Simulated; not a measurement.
# Ge6LuRu6, a composed functional: a self-consistent calculation at fixed positions

Program: an electronic-structure code (development build), plane waves with its own PAW datasets. The cell is a known structure type with other elements put in, then strained and with its atoms displaced. It was generated, and needn't be a real material.

## Input

Lengths are in Å, energies in eV and positions fractional. Keys for the starting density, mixing and convergence are left out.

```yaml
crystal:
  lattice:
    - [2.645405, 4.536954, 0.013253]
    - [-2.651546, 4.540499, -0.004503]
    - [0.027394, 0.007794, 8.296568]
  atoms:
    - { symbol: Ge, position: [0.349037, 0.333569, 0.000289] }
    - { symbol: Ge, position: [0.658184, 0.656956, 0.011442] }
    - { symbol: Ge, position: [0.997857, 0.009794, 0.350621] }
    - { symbol: Ge, position: [0.002411, 0.992239, 0.654729] }
    - { symbol: Lu, position: [0.99729, 0.988849, 0.004157] }
    - { symbol: Ru, position: [0.487388, 0.503489, 0.258622] }
    - { symbol: Ru, position: [0.510458, 0.97042, 0.240529] }
    - { symbol: Ru, position: [0.003343, 0.497351, 0.254867] }
    - { symbol: Ru, position: [0.014839, 0.50432, 0.738713] }
    - { symbol: Ru, position: [0.473237, 0.001792, 0.760568] }
    - { symbol: Ru, position: [0.512431, 0.477679, 0.74677] }
    - { symbol: Ge, position: [0.338261, 0.31518, 0.506659] }
    - { symbol: Ge, position: [0.667717, 0.676135, 0.490756] }
kpoints:
  mp_grid: { grid: [4, 4, 2], shift: [0.5, 0.5, 0.0] }
magnetization:
  spin_polarized: false
scf:
  occupations: { method: fermi_dirac }
  lower_state_search: "off"
hamiltonian:
  pseudopotentials: { kind: paw }
  xc: { exchange: rpw86, correlation: lyp }
basis:
  ecutwfc: 420
```

## Result

- Free energy: -76260.5621 eV per cell, -5866.1971 eV per atom (its zero depends on the PAW datasets)
- Energy extrapolated to zero smearing: -76260.3753 eV per cell
- Valence electrons: 205
- k-points at the start of the run: 16
- Spin: not polarised

Electrons near each atom are the smooth valence density's integral over a sphere (radii in Å: Ge 1.40, Lu 1.40, Ru 1.40). The spheres may overlap, only waves up to 11 Å⁻¹ are summed, and the values aren't ionic charges.

| Atom | Electrons |
|---|---|
| Ge 1 | 13.37 |
| Ge 2 | 13.40 |
| Ge 3 | 13.10 |
| Ge 4 | 13.13 |
| Lu 5 | 22.91 |
| Ru 6 | 15.53 |
| Ru 7 | 15.53 |
| Ru 8 | 15.49 |
| Ru 9 | 15.44 |
| Ru 10 | 15.46 |
| Ru 11 | 15.46 |
| Ge 12 | 13.33 |
| Ge 13 | 13.30 |

Long-wave Fourier components of the smooth valence density, as its integral over the cell times exp(-iG·r), in electrons:

| h k l | d, Å | Re | Im |
|---|---|---|---|
| 0 0 1 | 8.296 | 7.53 | -1.55 |
| 0 1 0 | 4.578 | -3.77 | 1.52 |
| 1 0 0 | 4.572 | -6.27 | -1.91 |
| 1 1 0 | 4.539 | -3.77 | 1.05 |
| 0 0 2 | 4.148 | -15.3 | -2.10 |
| 0 1 -1 | 4.016 | 3.73 | 0.90 |
| 1 0 1 | 4.016 | 7.51 | 0.72 |
| 0 1 1 | 4.000 | 12.6 | 2.11 |
| 1 0 -1 | 3.993 | 0.18 | 0.14 |
| 1 1 1 | 3.985 | 5.80 | 1.84 |
| 1 1 -1 | 3.979 | 12.5 | 1.19 |
| 1 0 2 | 3.083 | 8.89 | 1.14 |
| 0 1 -2 | 3.081 | 11.4 | -0.27 |
| 0 1 2 | 3.067 | 12.7 | 0.13 |

This state isn't known to be the ground state.
